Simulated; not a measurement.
# SrS3, PBE0: a self-consistent calculation at fixed positions

Program: an electronic-structure code (development build), plane waves with its own PAW datasets. The system is an isolated atom, molecule or cluster in a periodic box.

## Input

Lengths are in Å, energies in eV and positions fractional. Keys for the starting density, mixing and convergence are left out.

```yaml
crystal:
  lattice:
    - [13.872388, 0.0, 0.0]
    - [0.0, 13.77662, 0.0]
    - [0.0, 0.0, 10.187451]
  atoms:
    - { symbol: Sr, position: [0.515942226, 0.469441016, 0.509001962], spin: 0.5 }
    - { symbol: S, position: [0.343300358, 0.405334742, 0.4733979], spin: 0.5 }
    - { symbol: S, position: [0.656699642, 0.349067561, 0.523045132], spin: 0.5 }
    - { symbol: S, position: [0.546971188, 0.650932439, 0.5266021], spin: 0.5 }
kpoints:
  mp_grid: { grid: [1, 1, 1], shift: [0, 0, 0] }
magnetization:
  spin_polarized: true
scf:
  occupations: { method: fermi_dirac }
hamiltonian:
  pseudopotentials: { kind: paw }
  xc: pbe0
basis:
  ecutwfc: 420
```

## Result

- Free energy: -6250.6008 eV per cell, -1562.6502 eV per atom (its zero depends on the PAW datasets)
- Energy extrapolated to zero smearing: -6250.5997 eV per cell
- Valence electrons: 28
- k-points at the start of the run: 1
- Spin: collinear
- Total spin moment of the cell: about 4.0 μB

Electrons near each atom are the smooth valence density's integral over a sphere (radii in Å: Sr 1.40, S 1.32). The spheres may overlap, only waves up to 11 Å⁻¹ are summed, and the values aren't ionic charges. The spin moments are the program's own, from other spheres that don't overlap.

| Atom | Electrons | Spin moment, μB |
|---|---|---|
| Sr 1 | 8.25 | 0.03 |
| S 2 | 4.99 | 0.88 |
| S 3 | 5.00 | 0.87 |
| S 4 | 5.02 | 0.84 |

Long-wave Fourier components of the smooth valence density, as its integral over the cell times exp(-iG·r), in electrons:

| h k l | d, Å | Re | Im |
|---|---|---|---|
| 1 0 0 | 13.872 | -21.2 | 2.63 |
| 0 1 0 | 13.777 | -20.7 | -5.08 |
| 0 0 1 | 10.188 | -25.7 | 1.33 |
| 1 1 0 | 9.775 | 16.1 | 0.92 |
| 1 -1 0 | 9.775 | 16.0 | -2.17 |
| 1 0 1 | 8.211 | 17.8 | -3.74 |
| 1 0 -1 | 8.211 | 21.3 | -1.16 |
| 0 1 1 | 8.191 | 18.5 | 3.90 |
| 0 1 -1 | 8.191 | 19.6 | 5.29 |
| 1 1 1 | 7.053 | -13.2 | 0.71 |
| 1 1 -1 | 7.053 | -16.6 | -2.26 |
| 1 -1 1 | 7.053 | -14.2 | 2.08 |
| 1 -1 -1 | 7.053 | -15.5 | 1.96 |
| 2 0 0 | 6.936 | 8.03 | -4.51 |

This state isn't known to be the ground state.
